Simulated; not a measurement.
# Si4O11Na8, a composed functional: a self-consistent calculation at fixed positions

Program: an electronic-structure code (development build), plane waves with its own PAW datasets. The cell is a crystal's, with a point defect. It was generated, and needn't be a real material.

## Input

Lengths are in Å, energies in eV and positions fractional. Keys for the starting density, mixing and convergence are left out.

```yaml
crystal:
  lattice:
    - [-0.021052, 6.161429, 0.007567]
    - [5.312959, -3.098952, -0.007514]
    - [0.006881, -0.012092, -9.866828]
  atoms:
    - { symbol: Si, position: [0.167926, 0.019299, 0.224027] }
    - { symbol: Si, position: [0.148301, 0.98581, 0.7098] }
    - { symbol: Si, position: [0.846176, 0.002715, 0.475559] }
    - { symbol: Si, position: [0.841538, 0.007688, 0.968424] }
    - { symbol: O, position: [0.417315, 0.259427, 0.256776] }
    - { symbol: O, position: [0.413829, 0.258926, 0.756117] }
    - { symbol: O, position: [0.601463, 0.737557, 0.002357] }
    - { symbol: O, position: [0.581251, 0.738171, 0.501147] }
    - { symbol: O, position: [0.157725, 0.733081, 0.244428] }
    - { symbol: O, position: [0.180631, 0.746795, 0.760323] }
    - { symbol: O, position: [0.85336, 0.266859, 0.992733] }
    - { symbol: O, position: [0.861344, 0.267601, 0.497253] }
    - { symbol: Na, position: [0.485907, 0.335886, 0.000261] }
    - { symbol: Na, position: [0.493912, 0.309234, 0.495846] }
    - { symbol: Na, position: [0.510083, 0.682125, 0.25526] }
    - { symbol: Na, position: [0.470475, 0.651389, 0.752414] }
    - { symbol: Na, position: [0.178959, 0.670915, 0.994631] }
    - { symbol: Na, position: [0.168635, 0.686064, 0.502764] }
    - { symbol: Na, position: [0.824834, 0.340702, 0.257891] }
    - { symbol: Na, position: [0.833603, 0.323687, 0.748552] }
    - { symbol: O, position: [0.068803, 0.011647, 0.048791] }
    - { symbol: O, position: [0.911286, 0.992129, 0.300204] }
    - { symbol: O, position: [0.920716, 0.992525, 0.792841] }
kpoints:
  mp_grid: { grid: [4, 4, 2], shift: [0.0, 0.5, 0.5] }
magnetization:
  spin_polarized: false
scf:
  occupations: { method: fermi_dirac, width: 0.0256 }
  lower_state_search: "off"
hamiltonian:
  pseudopotentials: { kind: paw }
  xc: { exchange: { b88: 0.64, slater: 0.36 }, correlation: pbe }
basis:
  ecutwfc: 420
```

## Result

- Free energy: -20493.2140 eV per cell, -891.0093 eV per atom (its zero depends on the PAW datasets)
- Energy extrapolated to zero smearing: -20493.2140 eV per cell
- Valence electrons: 154
- k-points at the start of the run: 16
- Spin: not polarised

Electrons near each atom are the smooth valence density's integral over a sphere (radii in Å: Si 1.40, O 0.95, Na 1.40). The spheres may overlap, only waves up to 11 Å⁻¹ are summed, and the values aren't ionic charges.

| Atom | Electrons |
|---|---|
| Si 1 | 6.45 |
| Si 2 | 5.69 |
| Si 3 | 5.69 |
| Si 4 | 7.15 |
| O 5 | 5.85 |
| O 6 | 5.70 |
| O 7 | 5.80 |
| O 8 | 5.74 |
| O 9 | 5.69 |
| O 10 | 5.75 |
| O 11 | 5.80 |
| O 12 | 5.78 |
| Na 13 | 8.41 |
| Na 14 | 8.33 |
| Na 15 | 8.41 |
| Na 16 | 8.47 |
| Na 17 | 8.38 |
| Na 18 | 8.36 |
| Na 19 | 8.40 |
| Na 20 | 8.37 |
| O 21 | 5.90 |
| O 22 | 5.85 |
| O 23 | 5.86 |

Long-wave Fourier components of the smooth valence density, as its integral over the cell times exp(-iG·r), in electrons:

| h k l | d, Å | Re | Im |
|---|---|---|---|
| 0 0 1 | 9.867 | 4.96 | -1.18 |
| 1 -1 0 | 5.343 | -2.78 | 3.78 |
| 1 0 0 | 5.312 | -3.14 | 0.48 |
| 0 1 0 | 5.302 | -6.38 | 0.00 |
| 0 0 2 | 4.933 | -4.39 | 6.20 |
| 1 -1 -1 | 4.704 | 8.42 | 1.84 |
| 1 -1 1 | 4.693 | 3.76 | -3.10 |
| 1 0 -1 | 4.680 | 2.02 | -2.24 |
| 1 0 1 | 4.674 | 6.31 | -3.57 |
| 0 1 1 | 4.673 | 3.35 | -1.10 |
| 0 1 -1 | 4.668 | 2.69 | 2.11 |
| 1 -1 -2 | 3.630 | 3.32 | -0.90 |
| 1 -1 2 | 3.620 | -6.72 | 1.22 |
| 1 0 -2 | 3.617 | 3.77 | -0.59 |

This state isn't known to be the ground state.
